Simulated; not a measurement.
# O7SrIn2B2As, RPBE: a self-consistent calculation at fixed positions

Program: an electronic-structure code (development build), plane waves with its own PAW datasets. The cell is a crystal's, with a point defect. It was generated, and needn't be a real material.

## Input

Lengths are in Å, energies in eV and positions fractional. Keys for the starting density, mixing and convergence are left out.

```yaml
crystal:
  lattice:
    - [2.673407, 4.69081, -0.029048]
    - [-2.627565, 4.664344, -0.069599]
    - [0.050697, -3.211045, 8.65512]
  atoms:
    - { symbol: O, position: [0.536365, 0.473696, 0.502434] }
    - { symbol: O, position: [0.323213, 0.958561, 0.803233] }
    - { symbol: O, position: [0.523249, 0.324517, 0.794299] }
    - { symbol: O, position: [0.94737, 0.560083, 0.798946] }
    - { symbol: O, position: [0.498908, 0.037819, 0.209157] }
    - { symbol: O, position: [0.042024, 0.694338, 0.21534] }
    - { symbol: O, position: [0.689974, 0.479177, 0.218285] }
    - { symbol: Sr, position: [0.005701, 0.005248, 0.003028] }
    - { symbol: In, position: [0.573384, 0.566209, 0.72339] }
    - { symbol: In, position: [0.409074, 0.423429, 0.284749] }
    - { symbol: B, position: [0.73888, 0.737754, 0.209725] }
    - { symbol: B, position: [0.240349, 0.29456, 0.79115] }
    - { symbol: As, position: [0.833872, 0.765804, 0.513513] }
kpoints:
  mp_grid: { grid: [4, 4, 2], shift: [0.0, 0.0, 0.0] }
magnetization:
  spin_polarized: false
scf:
  occupations: { method: gaussian, width: 0.0251 }
  lower_state_search: "off"
hamiltonian:
  pseudopotentials: { kind: paw }
  xc: rpbe
total_charge: -1
basis:
  ecutwfc: 420
```

## Result

- Free energy: -23913.9884 eV per cell, -1839.5376 eV per atom (its zero depends on the PAW datasets)
- Energy extrapolated to zero smearing: -23913.9875 eV per cell
- Valence electrons: 100
- k-points at the start of the run: 20
- Spin: not polarised

Electrons near each atom are the smooth valence density's integral over a sphere (radii in Å: O 0.95, Sr 1.40, In 1.40, B 1.15, As 1.40). The spheres may overlap, only waves up to 11 Å⁻¹ are summed, and the values aren't ionic charges.

| Atom | Electrons |
|---|---|
| O 1 | 5.77 |
| O 2 | 5.77 |
| O 3 | 5.85 |
| O 4 | 5.84 |
| O 5 | 5.94 |
| O 6 | 5.88 |
| O 7 | 5.77 |
| Sr 8 | 7.96 |
| In 9 | 12.85 |
| In 10 | 12.84 |
| B 11 | 3.92 |
| B 12 | 3.37 |
| As 13 | 13.74 |

Long-wave Fourier components of the smooth valence density, as its integral over the cell times exp(-iG·r), in electrons:

| h k l | d, Å | Re | Im |
|---|---|---|---|
| 0 0 1 | 8.620 | -5.51 | 0.85 |
| 1 1 -1 | 4.619 | -10.5 | -8.37 |
| 1 0 0 | 4.561 | -14.3 | 12.1 |
| 0 1 0 | 4.502 | -19.8 | 12.4 |
| 1 1 0 | 4.368 | 2.86 | 8.88 |
| 0 1 -1 | 4.360 | 14.5 | -9.81 |
| 1 0 -1 | 4.356 | 8.50 | -11.2 |
| 0 0 2 | 4.310 | -24.4 | 0.69 |
| 1 1 -2 | 3.828 | 2.82 | 3.18 |
| 1 0 1 | 3.770 | 5.58 | -11.5 |
| 0 1 1 | 3.702 | 10.5 | -10.9 |
| 0 1 -2 | 3.475 | 12.1 | 10.1 |
| 1 0 -2 | 3.445 | 14.2 | 10.7 |
| 1 1 1 | 3.433 | 19.4 | -6.54 |

This state isn't known to be the ground state.
